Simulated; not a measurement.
# Cu2Sn2, PBE with spin-orbit coupling: a self-consistent calculation at fixed positions

Program: an electronic-structure code (development build), plane waves with its own PAW datasets. The cell matches entry 9008892 of the Crystallography Open Database, at 0.979 times its volume per atom.

## Input

Lengths are in Å, energies in eV and positions fractional. Keys for the starting density, mixing and convergence are left out.

```yaml
crystal:
  lattice:
    - [4.160063, 0.0, 0.0]
    - [-2.080032, 3.602724, 0.0]
    - [0.0, 0.0, 5.049661]
  atoms:
    - { symbol: Cu, position: [0.0, 0.0, 0.0] }
    - { symbol: Cu, position: [0.0, 0.0, 0.5] }
    - { symbol: Sn, position: [0.33333, 0.66667, 0.25] }
    - { symbol: Sn, position: [0.66666, 0.33333, 0.75] }
kpoints:
  mp_grid: { grid: [5, 5, 4], shift: [0.0, 0.0, 0.5] }
magnetization:
  noncollinear: true
  spin_orbit: true
scf:
  occupations: { method: gaussian, width: 0.0338 }
hamiltonian:
  pseudopotentials: { kind: paw_fr }
  xc: pbe
basis:
  ecutwfc: 420
```

## Result

- Free energy: -25303.9403 eV per cell, -6325.9851 eV per atom (its zero depends on the PAW datasets)
- Energy extrapolated to zero smearing: -25303.9396 eV per cell
- Valence electrons: 66
- k-points at the start of the run: 10
- Spin: spinor wavefunctions, with every site's spin moment under 0.01 μB

Electrons near each atom are the smooth valence density's integral over a sphere (radii in Å: Cu 1.40, Sn 1.40). The spheres may overlap, only waves up to 11 Å⁻¹ are summed, and the values aren't ionic charges.

| Atom | Electrons |
|---|---|
| Cu 1 | 18.80 |
| Cu 2 | 18.80 |
| Sn 3 | 12.25 |
| Sn 4 | 12.25 |

Long-wave Fourier components of the smooth valence density, as its integral over the cell times exp(-iG·r), in electrons:

| h k l | d, Å | Re | Im |
|---|---|---|---|
| 0 1 0 | 3.603 | 22.0 | 0.00 |
| 1 0 0 | 3.603 | 22.0 | 0.00 |
| 1 -1 0 | 3.603 | 22.0 | 0.00 |
| 1 0 1 | 2.933 | -13.8 | 0.00 |
| 1 0 -1 | 2.933 | 13.8 | 0.00 |
| 0 1 1 | 2.933 | 13.8 | 0.00 |
| 0 1 -1 | 2.933 | -13.8 | 0.00 |
| 1 -1 1 | 2.933 | 13.8 | 0.00 |
| 1 -1 -1 | 2.933 | -13.8 | 0.00 |
| 0 0 2 | 2.525 | 12.7 | 0.00 |
| 1 1 0 | 2.080 | 34.3 | 0.00 |
| 1 -2 0 | 2.080 | 34.3 | 0.00 |
| 2 -1 0 | 2.080 | 34.3 | 0.00 |
| 0 1 2 | 2.068 | 28.7 | 0.00 |

This state isn't known to be the ground state.
